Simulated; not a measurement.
# CH4, HSE06: a self-consistent calculation at fixed positions

Program: an electronic-structure code (development build), plane waves with its own PAW datasets. The system is an isolated atom, molecule or cluster in a periodic box.

## Input

Lengths are in Å, energies in eV and positions fractional. Keys for the starting density, mixing and convergence are left out.

```yaml
crystal:
  lattice:
    - [12.282199, 0.0, 0.0]
    - [0.0, 12.321215, 0.0]
    - [0.0, 0.0, 12.520781]
  atoms:
    - { symbol: C, position: [0.490672159, 0.483066858, 0.502876744] }
    - { symbol: H, position: [0.562991573, 0.435624585, 0.499110187] }
    - { symbol: H, position: [0.442667696, 0.470126393, 0.428681276] }
    - { symbol: H, position: [0.508207202, 0.564375415, 0.514008156] }
    - { symbol: H, position: [0.437008427, 0.458692406, 0.571318724] }
kpoints:
  mp_grid: { grid: [1, 1, 1], shift: [0, 0, 0] }
magnetization:
  spin_polarized: false
scf:
  occupations: { method: fermi_dirac }
hamiltonian:
  pseudopotentials: { kind: paw }
  xc: hse06
basis:
  ecutwfc: 420
```

## Result

- Free energy: -315.8020 eV per cell, -63.1604 eV per atom (its zero depends on the PAW datasets)
- Valence electrons: 8
- k-points at the start of the run: 1
- Spin: not polarised

Electrons near each atom are the smooth valence density's integral over a sphere (radii in Å: C 1.06, H 0.66). The spheres may overlap, only waves up to 11 Å⁻¹ are summed, and the values aren't ionic charges.

| Atom | Electrons |
|---|---|
| C 1 | 4.64 |
| H 2 | 0.91 |
| H 3 | 0.85 |
| H 4 | 0.95 |
| H 5 | 0.84 |

Long-wave Fourier components of the smooth valence density, as its integral over the cell times exp(-iG·r), in electrons:

| h k l | d, Å | Re | Im |
|---|---|---|---|
| 0 0 1 | 12.521 | -7.59 | 0.15 |
| 0 1 0 | 12.321 | -7.55 | -0.84 |
| 1 0 0 | 12.282 | -7.56 | -0.52 |
| 0 1 1 | 8.782 | 7.17 | 0.65 |
| 0 1 -1 | 8.782 | 7.16 | 0.92 |
| 1 0 1 | 8.768 | 7.19 | 0.30 |
| 1 0 -1 | 8.768 | 7.17 | 0.59 |
| 1 1 0 | 8.699 | 7.08 | 1.28 |
| 1 -1 0 | 8.699 | 7.19 | -0.25 |
| 1 1 1 | 7.144 | -6.75 | -1.04 |
| 1 1 -1 | 7.144 | -6.72 | -1.27 |
| 1 -1 1 | 7.144 | -6.83 | 0.41 |
| 1 -1 -1 | 7.144 | -6.81 | 0.13 |
| 0 0 2 | 6.260 | 6.49 | -0.27 |

This state isn't known to be the ground state.
